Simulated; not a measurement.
# N, a composed functional: a self-consistent calculation at fixed positions

Program: an electronic-structure code (development build), plane waves with its own PAW datasets. The system is an isolated atom, molecule or cluster in a periodic box.

## Input

Lengths are in Å, energies in eV and positions fractional. Keys for the starting density, mixing and convergence are left out.

```yaml
crystal:
  lattice:
    - [9.833003, 0.0, 0.0]
    - [0.0, 10.782228, 0.0]
    - [0.0, 0.0, 8.762591]
  atoms:
    - { symbol: "N", position: [0.60935, 0.194131, 0.126015] }
kpoints:
  mp_grid: { grid: [1, 1, 1], shift: [0.0, 0.0, 0.0] }
magnetization:
  spin_polarized: false
scf:
  occupations: { method: fermi_dirac }
  lower_state_search: "off"
hamiltonian:
  pseudopotentials: { kind: paw }
  xc: { exchange: r2scan, correlation: pbe }
basis:
  ecutwfc: 500
```

## Result

- Free energy: -375.8480 eV per cell, -375.8480 eV per atom (its zero depends on the PAW datasets)
- Energy extrapolated to zero smearing: -375.6401 eV per cell
- Valence electrons: 5
- k-points at the start of the run: 1
- Spin: not polarised

Electrons near each atom are the smooth valence density's integral over a sphere (radii in Å: N 1.02). The spheres may overlap, only waves up to 11 Å⁻¹ are summed, and the values aren't ionic charges.

| Atom | Electrons |
|---|---|
| N 1 | 4.00 |

Long-wave Fourier components of the smooth valence density, as its integral over the cell times exp(-iG·r), in electrons:

| h k l | d, Å | Re | Im |
|---|---|---|---|
| 0 1 0 | 10.782 | 1.65 | -4.51 |
| 1 0 0 | 9.833 | -3.69 | 3.02 |
| 0 0 1 | 8.763 | 3.31 | -3.35 |
| 1 1 0 | 7.265 | 1.51 | 4.33 |
| 1 -1 0 | 7.265 | -3.95 | -2.33 |
| 0 1 1 | 6.800 | -1.93 | -4.10 |
| 0 1 -1 | 6.800 | 4.12 | -1.88 |
| 1 0 1 | 6.542 | -0.41 | 4.48 |
| 1 0 -1 | 6.542 | -4.47 | -0.47 |
| 1 1 1 | 5.593 | 3.91 | 1.85 |
| 1 1 -1 | 5.593 | -1.90 | 3.89 |
| 1 -1 1 | 5.593 | -4.18 | 1.11 |
| 1 -1 -1 | 5.593 | -1.06 | -4.20 |
| 0 2 0 | 5.391 | -3.27 | -2.76 |

This state isn't known to be the ground state.
